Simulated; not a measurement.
# Co4Rh4O8, PBE +U: a self-consistent calculation at fixed positions

Program: an electronic-structure code (development build), plane waves with its own PAW datasets. The cell is a known structure type with other elements put in, then strained and with its atoms displaced. It was generated, and needn't be a real material.

## Input

Lengths are in Å, energies in eV and positions fractional. Keys for the starting density, mixing and convergence are left out.

```yaml
crystal:
  lattice:
    - [5.317474, 0.060209, 0.00106]
    - [0.075749, 6.799197, -0.099852]
    - [0.001005, -0.075239, 5.237738]
  atoms:
    - { symbol: Co, position: [0.056466, 0.122371, 0.993694] }
    - { symbol: Co, position: [0.913877, 0.870879, 0.486755] }
    - { symbol: Co, position: [0.432306, 0.613723, 0.511333] }
    - { symbol: Co, position: [0.559812, 0.369366, 0.006651] }
    - { symbol: Rh, position: [0.40533, 0.15324, 0.511522] }
    - { symbol: Rh, position: [0.584827, 0.859459, 0.015197] }
    - { symbol: Rh, position: [0.089529, 0.616588, 0.998146] }
    - { symbol: Rh, position: [0.873868, 0.362613, 0.498408] }
    - { symbol: O, position: [0.094389, 0.111054, 0.346958] }
    - { symbol: O, position: [0.986545, 0.906847, 0.813812] }
    - { symbol: O, position: [0.459929, 0.589868, 0.839632] }
    - { symbol: O, position: [0.527935, 0.367993, 0.313161] }
    - { symbol: O, position: [0.392346, 0.146631, 0.892112] }
    - { symbol: O, position: [0.618224, 0.890686, 0.440011] }
    - { symbol: O, position: [0.143792, 0.599021, 0.433499] }
    - { symbol: O, position: [0.878862, 0.385045, 0.911422] }
kpoints:
  mp_grid: { grid: [4, 3, 4], shift: [0.0, 0.0, 0.5] }
magnetization:
  spin_polarized: true
scf:
  occupations: { method: fermi_dirac, width: 0.14 }
hamiltonian:
  pseudopotentials: { kind: paw }
  xc: pbe
  hubbard:
    projectors: all-electron-ortho-atomic
    sites: [{ species: Co, l: d, u_eff: 2.46 }]
basis:
  ecutwfc: 420
```

## Result

- Free energy: -50631.5036 eV per cell, -3164.4690 eV per atom (its zero depends on the PAW datasets)
- Energy extrapolated to zero smearing: -50631.0712 eV per cell
- Valence electrons: 184
- k-points at the start of the run: 24
- Spin: collinear
- Total spin moment of the cell: about -0.5 μB

Electrons near each atom are the smooth valence density's integral over a sphere (radii in Å: Co 1.39, Rh 1.40, O 0.95). The spheres may overlap, only waves up to 11 Å⁻¹ are summed, and the values aren't ionic charges. The spin moments are the program's own, from other spheres that don't overlap.

| Atom | Electrons | Spin moment, μB |
|---|---|---|
| Co 1 | 17.42 | -2.09 |
| Co 2 | 17.95 | 1.83 |
| Co 3 | 18.15 | -1.80 |
| Co 4 | 18.60 | 1.75 |
| Rh 5 | 16.66 | -0.36 |
| Rh 6 | 15.92 | -0.64 |
| Rh 7 | 16.06 | 0.53 |
| Rh 8 | 16.11 | 0.36 |
| O 9 | 5.73 | 0.01 |
| O 10 | 5.73 | -0.03 |
| O 11 | 5.77 | 0.02 |
| O 12 | 5.91 | -0.01 |
| O 13 | 5.71 | -0.06 |
| O 14 | 5.81 | -0.03 |
| O 15 | 5.79 | -0.02 |
| O 16 | 5.72 | 0.08 |

Long-wave Fourier components of the smooth valence density, as its integral over the cell times exp(-iG·r), in electrons:

| h k l | d, Å | Re | Im |
|---|---|---|---|
| 0 1 0 | 6.796 | -3.93 | -5.82 |
| 1 0 0 | 5.316 | -4.30 | 0.48 |
| 0 0 1 | 5.236 | -1.24 | 1.71 |
| 1 1 0 | 4.234 | 12.3 | 4.28 |
| 0 1 -1 | 4.207 | 1.44 | -5.40 |
| 1 -1 0 | 4.142 | 14.9 | -1.13 |
| 0 1 1 | 4.091 | -3.67 | -6.83 |
| 1 0 1 | 3.732 | 3.31 | -1.08 |
| 1 0 -1 | 3.729 | 0.07 | -2.42 |
| 0 2 0 | 3.398 | -0.17 | 1.02 |
| 1 1 -1 | 3.321 | -2.14 | -8.48 |
| 1 -1 1 | 3.278 | -0.80 | -2.61 |
| 1 1 1 | 3.264 | 2.44 | -4.40 |
| 1 -1 -1 | 3.220 | -3.40 | -2.37 |

This state isn't known to be the ground state.
